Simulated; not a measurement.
# Lu2Si2AlB, PBE: a self-consistent calculation at fixed positions

Program: an electronic-structure code (development build), plane waves with its own PAW datasets. The cell is a crystal's, with a point defect. It was generated, and needn't be a real material.

## Input

Lengths are in Å, energies in eV and positions fractional. Keys for the starting density, mixing and convergence are left out.

```yaml
crystal:
  lattice:
    - [0.04949, 0.034726, 4.226315]
    - [4.269385, -2.984337, 2.140637]
    - [4.116354, 2.830434, -2.036536]
  atoms:
    - { symbol: Lu, position: [0.487252, 0.725559, 0.713059] }
    - { symbol: Lu, position: [0.499153, 0.282187, 0.286336] }
    - { symbol: Si, position: [0.84275, 0.677483, 0.321165] }
    - { symbol: Si, position: [0.206302, 0.281332, 0.706316] }
    - { symbol: Al, position: [0.003665, 0.98899, 0.016254] }
    - { symbol: B, position: [0.826935, 0.260225, 0.723489] }
kpoints:
  mp_grid: { grid: [5, 4, 4], shift: [0.5, 0.0, 0.5] }
magnetization:
  spin_polarized: false
scf:
  occupations: { method: fermi_dirac }
hamiltonian:
  pseudopotentials: { kind: paw }
  xc: pbe
basis:
  ecutwfc: 420
```

## Result

- Free energy: -31428.3494 eV per cell, -5238.0582 eV per atom (its zero depends on the PAW datasets)
- Energy extrapolated to zero smearing: -31428.2954 eV per cell
- Valence electrons: 64
- k-points at the start of the run: 40
- Spin: not polarised

Electrons near each atom are the smooth valence density's integral over a sphere (radii in Å: Lu 1.40, Si 1.40, Al 1.40, B 1.15). The spheres may overlap, only waves up to 11 Å⁻¹ are summed, and the values aren't ionic charges.

| Atom | Electrons |
|---|---|
| Lu 1 | 22.95 |
| Lu 2 | 23.04 |
| Si 3 | 3.48 |
| Si 4 | 4.07 |
| Al 5 | 2.64 |
| B 6 | 3.54 |

Long-wave Fourier components of the smooth valence density, as its integral over the cell times exp(-iG·r), in electrons:

| h k l | d, Å | Re | Im |
|---|---|---|---|
| 0 1 0 | 4.878 | -7.62 | -2.28 |
| 0 0 1 | 4.715 | -10.1 | 2.23 |
| 0 1 1 | 4.190 | -29.2 | 1.21 |
| 1 1 0 | 3.810 | 7.41 | -0.74 |
| 1 0 -1 | 3.736 | 6.42 | -0.57 |
| 1 0 0 | 3.453 | -34.0 | -0.14 |
| 1 1 -1 | 3.397 | -36.4 | -1.85 |
| 0 1 -1 | 2.923 | 31.1 | -0.84 |
| 1 2 0 | 2.693 | 29.4 | -1.24 |
| 1 -1 -1 | 2.666 | 31.2 | 2.93 |
| 1 1 1 | 2.663 | 30.2 | 1.70 |
| 1 0 -2 | 2.587 | 28.0 | 0.30 |
| 0 2 1 | 2.557 | 17.0 | -2.07 |
| 0 1 2 | 2.486 | 17.5 | 0.73 |

This state isn't known to be the ground state.
